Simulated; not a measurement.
# Yb4Mg2Sb4, BLYP: a self-consistent calculation at fixed positions

Program: an electronic-structure code (development build), plane waves with its own PAW datasets. The cell is a known structure type with other elements put in, then strained and with its atoms displaced. It was generated, and needn't be a real material.

## Input

Lengths are in Å, energies in eV and positions fractional. Keys for the starting density, mixing and convergence are left out.

```yaml
crystal:
  lattice:
    - [4.5512, 0.149826, 0.01561]
    - [1.993071, -8.353397, -0.027304]
    - [-0.024262, -0.028937, -7.183685]
  atoms:
    - { symbol: Yb, position: [0.300278, 0.434974, 0.436097] }
    - { symbol: Yb, position: [0.672804, 0.618134, 0.966704] }
    - { symbol: Yb, position: [0.463292, 0.053511, 0.794013] }
    - { symbol: Yb, position: [0.464668, 0.007293, 0.309121] }
    - { symbol: Mg, position: [0.082246, 0.755553, 0.610019] }
    - { symbol: Mg, position: [0.828757, 0.216001, 0.129106] }
    - { symbol: Sb, position: [0.022968, 0.886179, 0.997713] }
    - { symbol: Sb, position: [0.862351, 0.204554, 0.489475] }
    - { symbol: Sb, position: [0.252465, 0.338677, 0.984939] }
    - { symbol: Sb, position: [0.646361, 0.665116, 0.454639] }
kpoints:
  mp_grid: { grid: [4, 2, 3], shift: [0.5, 0.0, 0.0] }
magnetization:
  spin_polarized: false
scf:
  occupations: { method: fermi_dirac }
  lower_state_search: "off"
hamiltonian:
  pseudopotentials: { kind: paw }
  xc: blyp
basis:
  ecutwfc: 420
```

## Result

- Free energy: -85137.8709 eV per cell, -8513.7871 eV per atom (its zero depends on the PAW datasets)
- Energy extrapolated to zero smearing: -85137.7657 eV per cell
- Valence electrons: 176
- k-points at the start of the run: 12
- Spin: not polarised

Electrons near each atom are the smooth valence density's integral over a sphere (radii in Å: Yb 1.40, Mg 1.40, Sb 1.40). The spheres may overlap, only waves up to 11 Å⁻¹ are summed, and the values aren't ionic charges.

| Atom | Electrons |
|---|---|
| Yb 1 | 22.16 |
| Yb 2 | 22.01 |
| Yb 3 | 22.14 |
| Yb 4 | 22.12 |
| Mg 5 | 9.05 |
| Mg 6 | 9.21 |
| Sb 7 | 13.33 |
| Sb 8 | 13.39 |
| Sb 9 | 13.38 |
| Sb 10 | 13.41 |

Long-wave Fourier components of the smooth valence density, as its integral over the cell times exp(-iG·r), in electrons:

| h k l | d, Å | Re | Im |
|---|---|---|---|
| 0 1 0 | 8.414 | 8.84 | -6.11 |
| 0 0 1 | 7.183 | -0.95 | -7.43 |
| 0 1 1 | 5.485 | -2.03 | 10.4 |
| 0 1 -1 | 5.442 | 15.9 | 2.90 |
| 1 0 0 | 4.462 | -30.8 | -2.15 |
| 1 1 0 | 4.315 | -27.0 | 1.08 |
| 0 2 0 | 4.207 | 15.3 | -16.4 |
| 1 0 -1 | 3.804 | 4.17 | 8.73 |
| 1 0 1 | 3.776 | 6.88 | 14.9 |
| 1 1 -1 | 3.706 | -1.81 | -9.96 |
| 1 1 1 | 3.692 | -8.59 | -18.1 |
| 1 -1 0 | 3.651 | 7.21 | -1.45 |
| 0 2 1 | 3.643 | 10.6 | -7.03 |
| 0 2 -1 | 3.618 | -12.8 | 4.76 |

This state isn't known to be the ground state.
